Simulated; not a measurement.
# K2I2F8, PBE: a self-consistent calculation at fixed positions

Program: an electronic-structure code (development build), plane waves with its own PAW datasets. The cell is a slab in vacuum. It was generated, and needn't be a real material.

## Input

Lengths are in Å, energies in eV and positions fractional. Keys for the starting density, mixing and convergence are left out.

```yaml
crystal:
  lattice:
    - [6.499475, 0.0, 0.0]
    - [-0.013114, 6.500007, 0.0]
    - [0.0, 0.0, 21.7117915]
  atoms:
    - { symbol: K, position: [0.81958, 0.200501, 0.47901551] }
    - { symbol: K, position: [0.30859, 0.694393, 0.47379115] }
    - { symbol: I, position: [0.789881, 0.701796, 0.60846225] }
    - { symbol: I, position: [0.286269, 0.220708, 0.60850766] }
    - { symbol: F, position: [0.461039, 0.355067, 0.39149234] }
    - { symbol: F, position: [0.959223, 0.535917, 0.39645262] }
    - { symbol: F, position: [0.147076, 0.054495, 0.39203647] }
    - { symbol: F, position: [0.628799, 0.838027, 0.39642487] }
    - { symbol: F, position: [0.624794, 0.852705, 0.54763192] }
    - { symbol: F, position: [0.135456, 0.017409, 0.55715385] }
    - { symbol: F, position: [0.952453, 0.534851, 0.55046529] }
    - { symbol: F, position: [0.455733, 0.365125, 0.56082907] }
kpoints:
  mp_grid: { grid: [3, 3, 1], shift: [0.0, 0.0, 0.0] }
magnetization:
  spin_polarized: false
scf:
  occupations: { method: fermi_dirac, width: 0.0159 }
  lower_state_search: "off"
hamiltonian:
  pseudopotentials: { kind: paw }
  xc: pbe
efield:
  axis: 3
  dipole_correction: true
basis:
  ecutwfc: 420
```

## Result

- Free energy: -24554.2473 eV per cell, -2046.1873 eV per atom (its zero depends on the PAW datasets)
- Energy extrapolated to zero smearing: -24554.2215 eV per cell
- Valence electrons: 108
- k-points at the start of the run: 5
- Spin: not polarised

Electrons near each atom are the smooth valence density's integral over a sphere (radii in Å: K 1.40, I 1.40, F 0.96). The spheres may overlap, only waves up to 11 Å⁻¹ are summed, and the values aren't ionic charges.

| Atom | Electrons |
|---|---|
| K 1 | 7.77 |
| K 2 | 7.78 |
| I 3 | 15.16 |
| I 4 | 15.50 |
| F 5 | 6.39 |
| F 6 | 6.40 |
| F 7 | 6.39 |
| F 8 | 6.40 |
| F 9 | 6.67 |
| F 10 | 6.68 |
| F 11 | 6.67 |
| F 12 | 6.79 |

Long-wave Fourier components of the smooth valence density, as the integral over the cell of the density times exp(-iG·r), in electrons:

| h k l | d, Å | Re | Im |
|---|---|---|---|
| 0 0 1 | 21.712 | -91.7 | 10.2 |
| 0 0 2 | 10.856 | 50.4 | -16.7 |
| 0 0 3 | 7.237 | -2.86 | 18.3 |
| 0 1 0 | 6.500 | -3.05 | 0.28 |
| 1 0 0 | 6.500 | -0.12 | -0.87 |
| 0 1 1 | 6.227 | 2.60 | -1.32 |
| 0 1 -1 | 6.227 | 2.26 | 0.02 |
| 1 0 1 | 6.226 | -0.28 | 0.87 |
| 1 0 -1 | 6.226 | 0.09 | 0.05 |
| 0 1 2 | 5.577 | -1.27 | 2.40 |
| 0 1 -2 | 5.577 | -0.49 | 0.61 |
| 1 0 2 | 5.576 | 0.77 | -0.02 |
| 1 0 -2 | 5.576 | 0.42 | 1.13 |
| 0 0 4 | 5.428 | -31.6 | -16.4 |

This state isn't known to be the ground state.
